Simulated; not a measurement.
# Li5O6Au, r2SCAN: a self-consistent calculation at fixed positions

Program: an electronic-structure code (development build), plane waves with its own PAW datasets. The cell is a known structure type with other elements put in, then strained and with its atoms displaced. It was generated, and needn't be a real material.

## Input

Lengths are in Å, energies in eV and positions fractional. Keys for the starting density, mixing and convergence are left out.

```yaml
crystal:
  lattice:
    - [2.527257, 4.449049, -0.030748]
    - [2.560018, -4.468064, 0.070379]
    - [1.709651, 0.048124, -4.759806]
  atoms:
    - { symbol: Li, position: [0.75906, 0.357897, 0.995106] }
    - { symbol: Li, position: [0.335637, 0.635319, 0.976559] }
    - { symbol: Li, position: [0.814089, 0.135022, 0.497909] }
    - { symbol: Li, position: [0.14546, 0.797834, 0.54087] }
    - { symbol: O, position: [0.623343, 0.926682, 0.244607] }
    - { symbol: O, position: [0.148216, 0.418214, 0.770915] }
    - { symbol: O, position: [0.320523, 0.049791, 0.789478] }
    - { symbol: O, position: [0.982331, 0.639233, 0.231622] }
    - { symbol: O, position: [0.826167, 0.804588, 0.762608] }
    - { symbol: O, position: [0.235244, 0.218239, 0.219343] }
    - { symbol: Li, position: [0.580918, 0.553206, 0.514874] }
    - { symbol: Au, position: [0.98769, 0.960273, 0.012429] }
kpoints:
  mp_grid: { grid: [4, 4, 4], shift: [0.0, 0.0, 0.0] }
magnetization:
  spin_polarized: false
scf:
  occupations: { method: fermi_dirac, width: 0.1453 }
  lower_state_search: "off"
hamiltonian:
  pseudopotentials: { kind: paw }
  xc: r2scan
basis:
  ecutwfc: 500
```

## Result

- Free energy: -17595.2992 eV per cell, -1466.2749 eV per atom (its zero depends on the PAW datasets)
- Energy extrapolated to zero smearing: -17595.0510 eV per cell
- Valence electrons: 70
- k-points at the start of the run: 36
- Spin: not polarised

Electrons near each atom are the smooth valence density's integral over a sphere (radii in Å: Li 1.40, O 0.95, Au 1.40). The spheres may overlap, only waves up to 11 Å⁻¹ are summed, and the values aren't ionic charges.

| Atom | Electrons |
|---|---|
| Li 1 | 3.38 |
| Li 2 | 4.16 |
| Li 3 | 3.31 |
| Li 4 | 3.90 |
| O 5 | 5.71 |
| O 6 | 5.67 |
| O 7 | 5.97 |
| O 8 | 5.77 |
| O 9 | 5.95 |
| O 10 | 5.64 |
| Li 11 | 3.31 |
| Au 12 | 20.17 |

Long-wave Fourier components of the smooth valence density, as its integral over the cell times exp(-iG·r), in electrons:

| h k l | d, Å | Re | Im |
|---|---|---|---|
| 0 0 1 | 4.772 | 17.1 | -0.14 |
| 1 -1 0 | 4.458 | 16.3 | -2.44 |
| 0 1 0 | 4.253 | 15.5 | 6.66 |
| 1 0 0 | 4.201 | 18.7 | -2.63 |
| 1 0 1 | 3.763 | 16.4 | -1.67 |
| 0 1 1 | 3.743 | 10.7 | -0.31 |
| 1 -1 1 | 3.295 | 11.0 | -0.28 |
| 1 -1 -1 | 3.221 | 9.59 | -4.05 |
| 0 1 -1 | 2.806 | 8.58 | 2.37 |
| 1 0 -1 | 2.768 | 6.64 | -2.12 |
| 1 -2 0 | 2.543 | 7.62 | -4.41 |
| 2 -1 0 | 2.510 | 5.59 | -4.58 |
| 1 1 1 | 2.502 | 6.36 | 3.67 |
| 2 -1 1 | 2.422 | -2.62 | 0.52 |

This state isn't known to be the ground state.
